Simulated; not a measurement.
# Te2Sb2Sr, r2SCAN: a self-consistent calculation at fixed positions

Program: an electronic-structure code (development build), plane waves with its own PAW datasets. The cell is a known structure type with other elements put in, then strained and with its atoms displaced. It was generated, and needn't be a real material.

## Input

Lengths are in Å, energies in eV and positions fractional. Keys for the starting density, mixing and convergence are left out.

```yaml
crystal:
  lattice:
    - [2.503405, 4.460077, 0.113746]
    - [-2.701088, 4.574209, 0.132114]
    - [-0.031191, 0.241042, 8.790047]
  atoms:
    - { symbol: Te, position: [0.361919, 0.358049, 0.636895] }
    - { symbol: Te, position: [0.666513, 0.688485, 0.371601] }
    - { symbol: Sb, position: [0.305182, 0.373011, 0.267182] }
    - { symbol: Sb, position: [0.670667, 0.679384, 0.732915] }
    - { symbol: Sr, position: [0.985792, 0.038345, 0.981078] }
kpoints:
  mp_grid: { grid: [4, 4, 2], shift: [0.5, 0.5, 0.5] }
magnetization:
  spin_polarized: false
scf:
  occupations: { method: cold, width: 0.0178 }
  lower_state_search: "off"
hamiltonian:
  pseudopotentials: { kind: paw }
  xc: r2scan
basis:
  ecutwfc: 500
```

## Result

- Free energy: -30543.2196 eV per cell, -6108.6439 eV per atom (its zero depends on the PAW datasets)
- Energy extrapolated to zero smearing: -30543.2196 eV per cell
- Valence electrons: 72
- k-points at the start of the run: 16
- Spin: not polarised

Electrons near each atom are the smooth valence density's integral over a sphere (radii in Å: Te 1.40, Sb 1.40, Sr 1.40). The spheres may overlap, only waves up to 11 Å⁻¹ are summed, and the values aren't ionic charges.

| Atom | Electrons |
|---|---|
| Te 1 | 13.97 |
| Te 2 | 13.97 |
| Sb 3 | 12.93 |
| Sb 4 | 12.96 |
| Sr 5 | 7.88 |

Long-wave Fourier components of the smooth valence density, as its integral over the cell times exp(-iG·r), in electrons:

| h k l | d, Å | Re | Im |
|---|---|---|---|
| 0 0 1 | 8.780 | -14.3 | 1.58 |
| 0 1 0 | 4.593 | -19.2 | 2.43 |
| 1 1 0 | 4.509 | -15.2 | 2.42 |
| 1 0 0 | 4.423 | -16.9 | 1.10 |
| 0 0 2 | 4.390 | -18.3 | 1.67 |
| 0 1 1 | 4.125 | 12.3 | -1.95 |
| 1 1 1 | 4.103 | 16.8 | 0.43 |
| 0 1 -1 | 4.016 | 17.4 | -4.37 |
| 1 0 1 | 3.986 | 9.89 | -2.85 |
| 1 1 -1 | 3.925 | 9.81 | -4.61 |
| 1 0 -1 | 3.915 | 21.0 | 1.66 |
| 1 1 2 | 3.235 | 29.0 | -5.43 |
| 0 1 2 | 3.226 | 2.77 | 0.92 |
| 1 0 2 | 3.151 | 0.88 | 4.48 |

This state isn't known to be the ground state.
